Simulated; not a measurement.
# HoCo3Ce2, r2SCAN: a self-consistent calculation at fixed positions

Program: an electronic-structure code (development build), plane waves with its own PAW datasets. The cell is a known structure type with other elements put in, at an estimated volume. It was generated, and needn't be a real material.

## Input

Lengths are in Å, energies in eV and positions fractional. Keys for the starting density, mixing and convergence are left out.

```yaml
crystal:
  lattice:
    - [6.089926, 0.0, 0.0]
    - [-3.044963, 5.274033, 0.0]
    - [0.0, 0.0, 3.708265]
  atoms:
    - { symbol: Ho, position: [0.0, 0.0, 0.0] }
    - { symbol: Co, position: [0.5, 0.0, 0.5] }
    - { symbol: Co, position: [0.5, 0.5, 0.5] }
    - { symbol: Co, position: [0.0, 0.5, 0.5] }
    - { symbol: Ce, position: [0.3333, 0.6667, 0.0] }
    - { symbol: Ce, position: [0.6666, 0.3333, 0.0] }
kpoints:
  mp_grid: { grid: [4, 4, 5], shift: [0.0, 0.0, 0.5] }
magnetization:
  spin_polarized: false
scf:
  occupations: { method: fermi_dirac }
  lower_state_search: standard
hamiltonian:
  pseudopotentials: { kind: paw }
  xc: r2scan
basis:
  ecutwfc: 500
```

## Result

- Free energy: -39900.7344 eV per cell, -6650.1224 eV per atom (its zero depends on the PAW datasets)
- Energy extrapolated to zero smearing: -39900.4450 eV per cell
- Valence electrons: 96
- k-points at the start of the run: 21
- Spin: not polarised

Electrons near each atom are the smooth valence density's integral over a sphere (radii in Å: Ho 1.40, Co 1.39, Ce 1.40). The spheres may overlap, only waves up to 11 Å⁻¹ are summed, and the values aren't ionic charges.

| Atom | Electrons |
|---|---|
| Ho 1 | 18.89 |
| Co 2 | 16.94 |
| Co 3 | 16.93 |
| Co 4 | 16.93 |
| Ce 5 | 9.90 |
| Ce 6 | 9.90 |

Long-wave Fourier components of the smooth valence density, as its integral over the cell times exp(-iG·r), in electrons:

| h k l | d, Å | Re | Im |
|---|---|---|---|
| 0 1 0 | 5.274 | -6.23 | 0.00 |
| 1 0 0 | 5.274 | -6.23 | 0.00 |
| 1 -1 0 | 5.274 | -6.23 | 0.00 |
| 0 0 1 | 3.708 | -14.2 | 0.00 |
| 1 1 0 | 3.045 | 10.2 | 0.00 |
| 1 -2 0 | 3.045 | 10.2 | 0.00 |
| 2 -1 0 | 3.045 | 10.2 | 0.01 |
| 0 1 1 | 3.034 | 21.7 | 0.00 |
| 0 1 -1 | 3.034 | 21.7 | 0.00 |
| 1 0 1 | 3.034 | 21.7 | 0.00 |
| 1 0 -1 | 3.034 | 21.7 | 0.00 |
| 1 -1 1 | 3.034 | 21.7 | 0.00 |
| 1 -1 -1 | 3.034 | 21.7 | 0.00 |
| 0 2 0 | 2.637 | 44.0 | 0.00 |

This state isn't known to be the ground state.
